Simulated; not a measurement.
# Pd2Bi, r2SCAN: a self-consistent calculation at fixed positions

Program: an electronic-structure code (development build), plane waves with its own PAW datasets. The cell is a known structure type with other elements put in, at an estimated volume. It was generated, and needn't be a real material.

## Input

Lengths are in Å, energies in eV and positions fractional. Keys for the starting density, mixing and convergence are left out.

```yaml
crystal:
  lattice:
    - [0.0, 4.203777, 0.0]
    - [4.203777, 0.0, 0.0]
    - [2.101888, 2.101888, -5.00033]
  atoms:
    - { symbol: Pd, position: [0.75, 0.25, 0.5] }
    - { symbol: Pd, position: [0.25, 0.75, 0.5] }
    - { symbol: Bi, position: [0.0, 0.0, 0.0] }
kpoints:
  mp_grid: { grid: [5, 5, 4], shift: [0.0, 0.0, 0.5] }
magnetization:
  spin_polarized: false
scf:
  occupations: { method: fermi_dirac }
  lower_state_search: "off"
hamiltonian:
  pseudopotentials: { kind: paw }
  xc: r2scan
basis:
  ecutwfc: 500
```

## Result

- Free energy: -26381.0198 eV per cell, -8793.6733 eV per atom (its zero depends on the PAW datasets)
- Energy extrapolated to zero smearing: -26380.9860 eV per cell
- Valence electrons: 51
- k-points at the start of the run: 30
- Spin: not polarised

Electrons near each atom are the smooth valence density's integral over a sphere (radii in Å: Pd 1.40, Bi 1.40). The spheres may overlap, only waves up to 11 Å⁻¹ are summed, and the values aren't ionic charges.

| Atom | Electrons |
|---|---|
| Pd 1 | 16.98 |
| Pd 2 | 16.98 |
| Bi 3 | 12.57 |

Long-wave Fourier components of the smooth valence density, as its integral over the cell times exp(-iG·r), in electrons:

| h k l | d, Å | Re | Im |
|---|---|---|---|
| 0 0 1 | 5.000 | -19.0 | 0.00 |
| 0 1 1 | 3.875 | 9.80 | 0.00 |
| 1 0 1 | 3.875 | 9.80 | 0.00 |
| 0 1 0 | 3.875 | 9.80 | 0.00 |
| 1 0 0 | 3.875 | 9.80 | 0.00 |
| 1 1 1 | 2.973 | -15.3 | 0.00 |
| 1 -1 0 | 2.973 | -15.3 | 0.00 |
| 0 1 2 | 2.612 | 6.61 | 0.00 |
| 0 1 -1 | 2.612 | 6.61 | 0.00 |
| 1 0 2 | 2.612 | 6.61 | 0.00 |
| 1 0 -1 | 2.612 | 6.61 | 0.00 |
| 1 1 2 | 2.555 | 26.7 | 0.00 |
| 1 1 0 | 2.555 | 26.7 | 0.00 |
| 1 -1 1 | 2.555 | 26.7 | 0.00 |

This state isn't known to be the ground state.
